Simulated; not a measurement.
# Cl2Se, r2SCAN: a self-consistent calculation at fixed positions

Program: an electronic-structure code (development build), plane waves with its own PAW datasets. The cell is a known structure type with other elements put in, at an estimated volume. It was generated, and needn't be a real material.

## Input

Lengths are in Å, energies in eV and positions fractional. Keys for the starting density, mixing and convergence are left out.

```yaml
crystal:
  lattice:
    - [3.855818, 0.0, 0.0]
    - [-1.927909, 3.339238, 0.0]
    - [0.0, 0.0, 6.276692]
  atoms:
    - { symbol: Cl, position: [0.3333, 0.6667, 0.23] }
    - { symbol: Cl, position: [0.6667, 0.3333, 0.77] }
    - { symbol: Se, position: [0.0, 0.0, 0.0] }
kpoints:
  mp_grid: { grid: [5, 5, 3], shift: [0.0, 0.0, 0.0] }
magnetization:
  spin_polarized: false
scf:
  occupations: { method: fermi_dirac }
  lower_state_search: "off"
hamiltonian:
  pseudopotentials: { kind: paw }
  xc: r2scan
basis:
  ecutwfc: 500
```

## Result

- Free energy: -7644.0468 eV per cell, -2548.0156 eV per atom (its zero depends on the PAW datasets)
- Energy extrapolated to zero smearing: -7643.9902 eV per cell
- Valence electrons: 30
- k-points at the start of the run: 24
- Spin: not polarised

Electrons near each atom are the smooth valence density's integral over a sphere (radii in Å: Cl 1.28, Se 1.40). The spheres may overlap, only waves up to 11 Å⁻¹ are summed, and the values aren't ionic charges.

| Atom | Electrons |
|---|---|
| Cl 1 | 6.09 |
| Cl 2 | 6.09 |
| Se 3 | 14.61 |

Long-wave Fourier components of the smooth valence density, as the integral over the cell of the density times exp(-iG·r), in electrons:

| h k l | d, Å | Re | Im |
|---|---|---|---|
| 0 0 1 | 6.277 | 15.7 | 0.00 |
| 0 1 0 | 3.339 | 7.49 | 0.00 |
| 1 0 0 | 3.339 | 7.49 | 0.00 |
| 1 -1 0 | 3.339 | 7.49 | 0.00 |
| 0 0 2 | 3.138 | 3.95 | 0.00 |
| 0 1 1 | 2.948 | 16.0 | 0.00 |
| 0 1 -1 | 2.948 | 4.43 | 0.00 |
| 1 0 1 | 2.948 | 4.43 | 0.00 |
| 1 0 -1 | 2.948 | 16.0 | 0.00 |
| 1 -1 1 | 2.948 | 15.9 | 0.00 |
| 1 -1 -1 | 2.948 | 4.43 | 0.00 |
| 0 1 2 | 2.287 | 11.7 | 0.00 |
| 0 1 -2 | 2.287 | 9.80 | 0.00 |
| 1 0 2 | 2.287 | 9.80 | 0.00 |

This state isn't known to be the ground state.
